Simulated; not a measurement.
# O4Pt2Tl2Na4, r2SCAN: a self-consistent calculation at fixed positions

Program: an electronic-structure code (development build), plane waves with its own PAW datasets. The cell is a known structure type with other elements put in, at an estimated volume. It was generated, and needn't be a real material.

## Input

Lengths are in Å, energies in eV and positions fractional. Keys for the starting density, mixing and convergence are left out.

```yaml
crystal:
  lattice:
    - [9.822427, 0.0, 0.0]
    - [0.0, 5.240671, 0.0]
    - [0.0, 0.0, 3.8309]
  atoms:
    - { symbol: O, position: [0.1442, 0.753, 0.0] }
    - { symbol: O, position: [0.8558, 0.247, 0.0] }
    - { symbol: O, position: [0.6442, 0.747, 0.5] }
    - { symbol: O, position: [0.3558, 0.253, 0.5] }
    - { symbol: Pt, position: [0.0, 0.0, 0.0] }
    - { symbol: Pt, position: [0.5, 0.5, 0.5] }
    - { symbol: Tl, position: [0.0, 0.5, 0.5] }
    - { symbol: Tl, position: [0.5, 0.0, 0.0] }
    - { symbol: Na, position: [0.2648, 0.3996, 0.0] }
    - { symbol: Na, position: [0.7352, 0.6004, 0.0] }
    - { symbol: Na, position: [0.7648, 0.1004, 0.5] }
    - { symbol: Na, position: [0.2352, 0.8996, 0.5] }
kpoints:
  mp_grid: { grid: [2, 4, 5], shift: [0.0, 0.0, 0.5] }
magnetization:
  spin_polarized: false
scf:
  occupations: { method: fermi_dirac }
  lower_state_search: "off"
hamiltonian:
  pseudopotentials: { kind: paw }
  xc: r2scan
basis:
  ecutwfc: 500
```

## Result

- Free energy: -56219.2221 eV per cell, -4684.9352 eV per atom (its zero depends on the PAW datasets)
- Energy extrapolated to zero smearing: -56219.0384 eV per cell
- Valence electrons: 122
- k-points at the start of the run: 18
- Spin: not polarised

Electrons near each atom are the smooth valence density's integral over a sphere (radii in Å: O 0.95, Pt 1.40, Tl 1.40, Na 1.40). The spheres may overlap, only waves up to 11 Å⁻¹ are summed, and the values aren't ionic charges.

| Atom | Electrons |
|---|---|
| O 1 | 5.68 |
| O 2 | 5.68 |
| O 3 | 5.68 |
| O 4 | 5.68 |
| Pt 5 | 17.30 |
| Pt 6 | 17.30 |
| Tl 7 | 11.23 |
| Tl 8 | 11.23 |
| Na 9 | 8.53 |
| Na 10 | 8.53 |
| Na 11 | 8.53 |
| Na 12 | 8.53 |

Long-wave Fourier components of the smooth valence density, as its integral over the cell times exp(-iG·r), in electrons:

| h k l | d, Å | Re | Im |
|---|---|---|---|
| 2 0 0 | 4.911 | 13.6 | 0.00 |
| 1 1 0 | 4.624 | 12.0 | 0.00 |
| 1 -1 0 | 4.624 | 12.0 | 0.00 |
| 2 1 0 | 3.584 | 22.3 | 0.00 |
| 2 -1 0 | 3.584 | -22.3 | 0.00 |
| 1 0 1 | 3.569 | 18.1 | 0.00 |
| 1 0 -1 | 3.569 | 18.1 | 0.00 |
| 0 1 1 | 3.093 | 14.9 | 0.00 |
| 0 1 -1 | 3.093 | 14.9 | 0.00 |
| 1 1 1 | 2.950 | -1.52 | 0.00 |
| 1 1 -1 | 2.950 | -1.52 | 0.00 |
| 1 -1 1 | 2.950 | 1.52 | 0.00 |
| 1 -1 -1 | 2.950 | 1.52 | 0.00 |
| 3 1 0 | 2.777 | 1.52 | 0.00 |

This state isn't known to be the ground state.
